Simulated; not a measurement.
# Mo2Rh6, a composed functional: a self-consistent calculation at fixed positions

Program: an electronic-structure code (development build), plane waves with its own PAW datasets. The cell matches entry 1523677 of the Crystallography Open Database, at 1.013 times its volume per atom.

## Input

Lengths are in Å, energies in eV and positions fractional. Keys for the starting density, mixing and convergence are left out.

```yaml
crystal:
  lattice:
    - [5.47962881, 0.0, 0.0]
    - [-2.73981441, 4.74549313, 0.0]
    - [0.0, 0.0, 4.36883895]
  atoms:
    - { symbol: Mo, position: [0.3333, 0.6667, 0.25] }
    - { symbol: Mo, position: [0.6666, 0.3333, 0.75] }
    - { symbol: Rh, position: [0.833, 0.666, 0.25] }
    - { symbol: Rh, position: [0.167, 0.833, 0.75] }
    - { symbol: Rh, position: [0.334, 0.167, 0.25] }
    - { symbol: Rh, position: [0.167, 0.334, 0.75] }
    - { symbol: Rh, position: [0.833, 0.167, 0.25] }
    - { symbol: Rh, position: [0.666, 0.833, 0.75] }
kpoints:
  mp_grid: { grid: [4, 4, 4], shift: [0.0, 0.0, 0.5] }
magnetization:
  spin_polarized: false
scf:
  occupations: { method: fermi_dirac }
  lower_state_search: "off"
hamiltonian:
  pseudopotentials: { kind: paw }
  xc:
    exchange: { pbe: { weight: 1.0, kappa: 0.925, mu: 0.1313 } }
    correlation: pbe
basis:
  ecutwfc: 420
```

## Result

- Free energy: -47817.3017 eV per cell, -5977.1627 eV per atom (its zero depends on the PAW datasets)
- Energy extrapolated to zero smearing: -47817.2050 eV per cell
- Valence electrons: 130
- k-points at the start of the run: 14
- Spin: not polarised

Electrons near each atom are the smooth valence density's integral over a sphere (radii in Å: Mo 1.40, Rh 1.40). The spheres may overlap, only waves up to 11 Å⁻¹ are summed, and the values aren't ionic charges.

| Atom | Electrons |
|---|---|
| Mo 1 | 12.72 |
| Mo 2 | 12.72 |
| Rh 3 | 16.48 |
| Rh 4 | 16.48 |
| Rh 5 | 16.48 |
| Rh 6 | 16.48 |
| Rh 7 | 16.48 |
| Rh 8 | 16.48 |

Long-wave Fourier components of the smooth valence density, as its integral over the cell times exp(-iG·r), in electrons:

| h k l | d, Å | Re | Im |
|---|---|---|---|
| 1 0 0 | 4.745 | 2.96 | 0.00 |
| 1 -1 0 | 4.745 | 2.96 | 0.00 |
| 0 1 0 | 4.745 | 2.96 | 0.00 |
| 1 0 1 | 3.214 | 5.45 | 0.00 |
| 1 0 -1 | 3.214 | -5.45 | 0.00 |
| 1 -1 1 | 3.214 | -5.45 | 0.00 |
| 1 -1 -1 | 3.214 | 5.45 | 0.00 |
| 0 1 1 | 3.214 | -5.45 | 0.00 |
| 0 1 -1 | 3.214 | 5.45 | 0.00 |
| 2 -1 0 | 2.740 | -5.81 | 0.01 |
| 1 1 0 | 2.740 | -5.81 | 0.00 |
| 1 -2 0 | 2.740 | -5.81 | 0.00 |
| 2 0 0 | 2.373 | -30.8 | 0.00 |
| 2 -2 0 | 2.373 | -30.8 | 0.00 |

This state isn't known to be the ground state.
